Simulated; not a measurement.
# Ca2Tl2, r2SCAN: a self-consistent calculation at fixed positions

Program: an electronic-structure code (development build), plane waves with its own PAW datasets. The cell is strained, with displaced atoms. It was generated, and needn't be a real material.

## Input

Lengths are in Å, energies in eV and positions fractional. Keys for the starting density, mixing and convergence are left out.

```yaml
crystal:
  lattice:
    - [3.751698, 0.056508, -3.805546]
    - [0.019454, 3.950655, -0.037055]
    - [3.910078, -0.017601, 3.963926]
  atoms:
    - { symbol: Ca, position: [0.961435, 0.950833, 0.997346] }
    - { symbol: Ca, position: [0.452878, 0.96711, 0.454167] }
    - { symbol: Tl, position: [0.977386, 0.401693, 0.427971] }
    - { symbol: Tl, position: [0.530963, 0.510235, 0.015358] }
kpoints:
  mp_grid: { grid: [4, 5, 3], shift: [0.5, 0.0, 0.5] }
magnetization:
  spin_polarized: false
scf:
  occupations: { method: cold, width: 0.0323 }
  lower_state_search: "off"
hamiltonian:
  pseudopotentials: { kind: paw }
  xc: r2scan
basis:
  ecutwfc: 500
```

## Result

- Free energy: -26561.9192 eV per cell, -6640.4798 eV per atom (its zero depends on the PAW datasets)
- Energy extrapolated to zero smearing: -26561.9191 eV per cell
- Valence electrons: 46
- k-points at the start of the run: 30
- Spin: not polarised

Electrons near each atom are the smooth valence density's integral over a sphere (radii in Å: Ca 1.40, Tl 1.40). The spheres may overlap, only waves up to 11 Å⁻¹ are summed, and the values aren't ionic charges.

| Atom | Electrons |
|---|---|
| Ca 1 | 8.44 |
| Ca 2 | 8.41 |
| Tl 3 | 11.39 |
| Tl 4 | 11.40 |

Long-wave Fourier components of the smooth valence density, as the integral over the cell of the density times exp(-iG·r), in electrons:

| h k l | d, Å | Re | Im |
|---|---|---|---|
| 0 0 1 | 5.567 | 1.36 | -7.87 |
| 1 0 0 | 5.343 | 0.21 | 3.11 |
| 0 1 0 | 3.950 | -3.05 | -1.13 |
| 1 0 -1 | 3.882 | -3.88 | 5.11 |
| 1 0 1 | 3.828 | -3.62 | 3.00 |
| 0 1 -1 | 3.231 | -0.34 | 3.24 |
| 0 1 1 | 3.212 | -3.36 | 6.76 |
| 1 1 0 | 3.208 | 1.62 | -6.74 |
| 1 -1 0 | 3.145 | 0.78 | 1.54 |
| 1 1 -1 | 2.796 | 21.9 | 4.66 |
| 0 0 2 | 2.784 | 19.7 | 6.78 |
| 1 1 1 | 2.764 | 16.0 | 10.1 |
| 1 -1 -1 | 2.742 | 20.0 | -6.61 |
| 1 -1 1 | 2.735 | 22.1 | 0.09 |

This state isn't known to be the ground state.
